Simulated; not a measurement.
# MgAlF5, r2SCAN: a self-consistent calculation at fixed positions

Program: an electronic-structure code (development build), plane waves with its own PAW datasets. The cell is strained, with displaced atoms. It was generated, and needn't be a real material.

## Input

Lengths are in Å, energies in eV and positions fractional. Keys for the starting density, mixing and convergence are left out.

```yaml
crystal:
  lattice:
    - [-0.01723, -0.004042, 3.553419]
    - [3.618852, -3.069567, 1.762529]
    - [3.640414, 3.074708, -1.797875]
  atoms:
    - { symbol: Mg, position: [0.013993, 0.025734, 0.989415] }
    - { symbol: Al, position: [0.036057, 0.484874, 0.514819] }
    - { symbol: F, position: [0.088731, 0.702182, 0.783209] }
    - { symbol: F, position: [0.05342, 0.272816, 0.242669] }
    - { symbol: F, position: [0.492365, 0.531686, 0.511779] }
    - { symbol: F, position: [0.727583, 0.756947, 0.183933] }
    - { symbol: F, position: [0.275066, 0.181329, 0.785075] }
kpoints:
  mp_grid: { grid: [6, 4, 4], shift: [0.5, 0.5, 0.5] }
magnetization:
  spin_polarized: false
scf:
  occupations: { method: fermi_dirac, width: 0.019 }
  lower_state_search: "off"
hamiltonian:
  pseudopotentials: { kind: paw }
  xc: r2scan
basis:
  ecutwfc: 500
```

## Result

- Free energy: -6526.9122 eV per cell, -932.4160 eV per atom (its zero depends on the PAW datasets)
- Energy extrapolated to zero smearing: -6526.9122 eV per cell
- Valence electrons: 48
- k-points at the start of the run: 48
- Spin: not polarised

Electrons near each atom are the smooth valence density's integral over a sphere (radii in Å: Mg 1.40, Al 1.40, F 0.96). The spheres may overlap, only waves up to 11 Å⁻¹ are summed, and the values aren't ionic charges.

| Atom | Electrons |
|---|---|
| Mg 1 | 9.67 |
| Al 2 | 4.95 |
| F 3 | 6.84 |
| F 4 | 6.85 |
| F 5 | 6.87 |
| F 6 | 6.80 |
| F 7 | 6.84 |

Long-wave Fourier components of the smooth valence density, as its integral over the cell times exp(-iG·r), in electrons:

| h k l | d, Å | Re | Im |
|---|---|---|---|
| 0 0 1 | 4.691 | 6.19 | 1.34 |
| 0 1 0 | 4.685 | 0.66 | 0.31 |
| 0 1 1 | 3.630 | 13.4 | 1.13 |
| 1 0 -1 | 3.204 | 1.24 | 0.75 |
| 1 1 0 | 3.179 | -0.26 | -4.22 |
| 1 1 -1 | 3.079 | 7.63 | -5.32 |
| 1 0 0 | 3.072 | 10.3 | -5.83 |
| 0 1 -1 | 3.070 | 13.9 | -1.44 |
| 1 0 -2 | 2.358 | -11.7 | 1.17 |
| 1 -1 -1 | 2.354 | -7.05 | 2.68 |
| 0 0 2 | 2.346 | -5.46 | 0.14 |
| 0 2 0 | 2.342 | -5.72 | -8.30 |
| 1 2 0 | 2.337 | -9.90 | 0.45 |
| 1 1 1 | 2.336 | -8.77 | 3.31 |

This state isn't known to be the ground state.
